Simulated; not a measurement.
# Hg2C2O8Li2, r2SCAN: a self-consistent calculation at fixed positions

Program: an electronic-structure code (development build), plane waves with its own PAW datasets. The cell is a known structure type with other elements put in, then strained and with its atoms displaced. It was generated, and needn't be a real material.

## Input

Lengths are in Å, energies in eV and positions fractional. Keys for the starting density, mixing and convergence are left out.

```yaml
crystal:
  lattice:
    - [4.406935, 0.000798, -0.006876]
    - [0.000798, 4.453564, -0.030042]
    - [-0.012049, -0.052644, 7.742332]
  atoms:
    - { symbol: Hg, position: [0.50924, 0.026742, 0.136355] }
    - { symbol: Hg, position: [0.967091, 0.476606, 0.847633] }
    - { symbol: C, position: [0.018392, 0.481986, 0.291286] }
    - { symbol: C, position: [0.47653, 0.977638, 0.719907] }
    - { symbol: O, position: [0.165253, 0.283832, 0.13741] }
    - { symbol: O, position: [0.309783, 0.891493, 0.857661] }
    - { symbol: O, position: [0.85984, 0.69182, 0.122196] }
    - { symbol: O, position: [0.623551, 0.203754, 0.882061] }
    - { symbol: O, position: [0.200759, 0.72284, 0.342472] }
    - { symbol: O, position: [0.702753, 0.791302, 0.601067] }
    - { symbol: O, position: [0.80045, 0.324317, 0.355602] }
    - { symbol: O, position: [0.283411, 0.210727, 0.640677] }
    - { symbol: Li, position: [0.56287, 0.479462, 0.499595] }
    - { symbol: Li, position: [0.069416, 0.000246, 0.491501] }
kpoints:
  mp_grid: { grid: [4, 4, 3], shift: [0.5, 0.5, 0.5] }
magnetization:
  spin_polarized: false
scf:
  occupations: { method: fermi_dirac, width: 0.0347 }
  lower_state_search: "off"
hamiltonian:
  pseudopotentials: { kind: paw }
  xc: r2scan
basis:
  ecutwfc: 500
```

## Result

- Free energy: -33105.5507 eV per cell, -2364.6822 eV per atom (its zero depends on the PAW datasets)
- Energy extrapolated to zero smearing: -33105.5317 eV per cell
- Valence electrons: 102
- k-points at the start of the run: 24
- Spin: not polarised

Electrons near each atom are the smooth valence density's integral over a sphere (radii in Å: Hg 1.40, C 1.06, O 0.95, Li 1.40). The spheres may overlap, only waves up to 11 Å⁻¹ are summed, and the values aren't ionic charges.

| Atom | Electrons |
|---|---|
| Hg 1 | 18.75 |
| Hg 2 | 18.51 |
| C 3 | 4.84 |
| C 4 | 4.48 |
| O 5 | 5.74 |
| O 6 | 5.83 |
| O 7 | 5.53 |
| O 8 | 5.66 |
| O 9 | 5.81 |
| O 10 | 5.65 |
| O 11 | 5.99 |
| O 12 | 5.77 |
| Li 13 | 4.69 |
| Li 14 | 4.22 |

Long-wave Fourier components of the smooth valence density, as its integral over the cell times exp(-iG·r), in electrons:

| h k l | d, Å | Re | Im |
|---|---|---|---|
| 0 0 1 | 7.742 | 16.4 | -0.45 |
| 0 1 0 | 4.453 | 1.92 | -6.59 |
| 1 0 0 | 4.407 | 0.64 | 1.53 |
| 0 1 -1 | 3.883 | 1.72 | 3.11 |
| 0 0 2 | 3.871 | -11.2 | -0.58 |
| 0 1 1 | 3.838 | 3.89 | -12.5 |
| 1 0 -1 | 3.835 | -0.79 | -4.64 |
| 1 0 1 | 3.825 | -1.57 | 6.69 |
| 1 1 0 | 3.133 | -31.7 | -5.30 |
| 1 -1 0 | 3.132 | -29.4 | -9.63 |
| 0 1 -2 | 2.941 | 1.78 | 24.3 |
| 1 1 -1 | 2.916 | -24.0 | 5.97 |
| 1 0 -2 | 2.913 | -1.96 | -16.1 |
| 1 -1 1 | 2.911 | -17.5 | -1.17 |

This state isn't known to be the ground state.
